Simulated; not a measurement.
# Eu2Cl2O4H4, PBE: a self-consistent calculation at fixed positions

Program: an electronic-structure code (development build), plane waves with its own PAW datasets. The cell is strained, with displaced atoms. It was generated, and needn't be a real material.

## Input

Lengths are in Å, energies in eV and positions fractional. Keys for the starting density, mixing and convergence are left out.

```yaml
crystal:
  lattice:
    - [6.197454, 0.078814, -0.068855]
    - [0.048386, 3.802995, -0.065462]
    - [-2.613429, -0.140344, 6.411678]
  atoms:
    - { symbol: Eu, position: [0.315111, 0.258562, 0.132055] }
    - { symbol: Eu, position: [0.685163, 0.759725, 0.872735] }
    - { symbol: Cl, position: [0.243584, 0.733139, 0.433885] }
    - { symbol: Cl, position: [0.760438, 0.226234, 0.554969] }
    - { symbol: O, position: [0.092684, 0.77374, 0.918985] }
    - { symbol: O, position: [0.896187, 0.237207, 0.078829] }
    - { symbol: O, position: [0.553037, 0.746273, 0.161271] }
    - { symbol: O, position: [0.43936, 0.247712, 0.842673] }
    - { symbol: H, position: [0.069358, 0.742034, 0.770446] }
    - { symbol: H, position: [0.931701, 0.26272, 0.231899] }
    - { symbol: H, position: [0.691953, 0.753762, 0.307593] }
    - { symbol: H, position: [0.317518, 0.236449, 0.695071] }
kpoints:
  mp_grid: { grid: [3, 5, 3], shift: [0.5, 0.0, 0.5] }
magnetization:
  spin_polarized: false
scf:
  occupations: { method: fermi_dirac }
  lower_state_search: "off"
hamiltonian:
  pseudopotentials: { kind: paw }
  xc: pbe
basis:
  ecutwfc: 420
```

## Result

- Free energy: -22024.9082 eV per cell, -1835.4090 eV per atom (its zero depends on the PAW datasets)
- Energy extrapolated to zero smearing: -22024.1527 eV per cell
- Valence electrons: 76
- k-points at the start of the run: 23
- Spin: not polarised

Electrons near each atom are the smooth valence density's integral over a sphere (radii in Å: Eu 1.40, Cl 1.28, O 0.95, H 0.66). The spheres may overlap, only waves up to 11 Å⁻¹ are summed, and the values aren't ionic charges.

| Atom | Electrons |
|---|---|
| Eu 1 | 14.65 |
| Eu 2 | 14.65 |
| Cl 3 | 6.23 |
| Cl 4 | 6.22 |
| O 5 | 5.83 |
| O 6 | 5.83 |
| O 7 | 5.80 |
| O 8 | 5.83 |
| H 9 | 1.01 |
| H 10 | 0.98 |
| H 11 | 0.87 |
| H 12 | 0.95 |

Long-wave Fourier components of the smooth valence density, as its integral over the cell times exp(-iG·r), in electrons:

| h k l | d, Å | Re | Im |
|---|---|---|---|
| 0 0 1 | 6.380 | 24.4 | -0.70 |
| 1 0 0 | 5.713 | -11.0 | 0.09 |
| 1 0 -1 | 5.426 | 8.88 | -0.21 |
| 0 1 0 | 3.800 | 1.39 | -0.02 |
| 1 0 1 | 3.616 | -14.9 | 0.59 |
| 1 0 -2 | 3.402 | 14.6 | 1.05 |
| 0 1 -1 | 3.314 | 9.49 | -1.48 |
| 0 1 1 | 3.218 | -7.69 | 1.72 |
| 0 0 2 | 3.190 | 3.70 | 0.64 |
| 1 1 0 | 3.180 | -8.39 | 1.83 |
| 1 1 -1 | 3.171 | -9.32 | 0.47 |
| 1 -1 0 | 3.149 | 10.0 | 1.74 |
| 2 0 -1 | 3.091 | -5.02 | -0.32 |
| 1 -1 -1 | 3.058 | 9.74 | -0.51 |

This state isn't known to be the ground state.
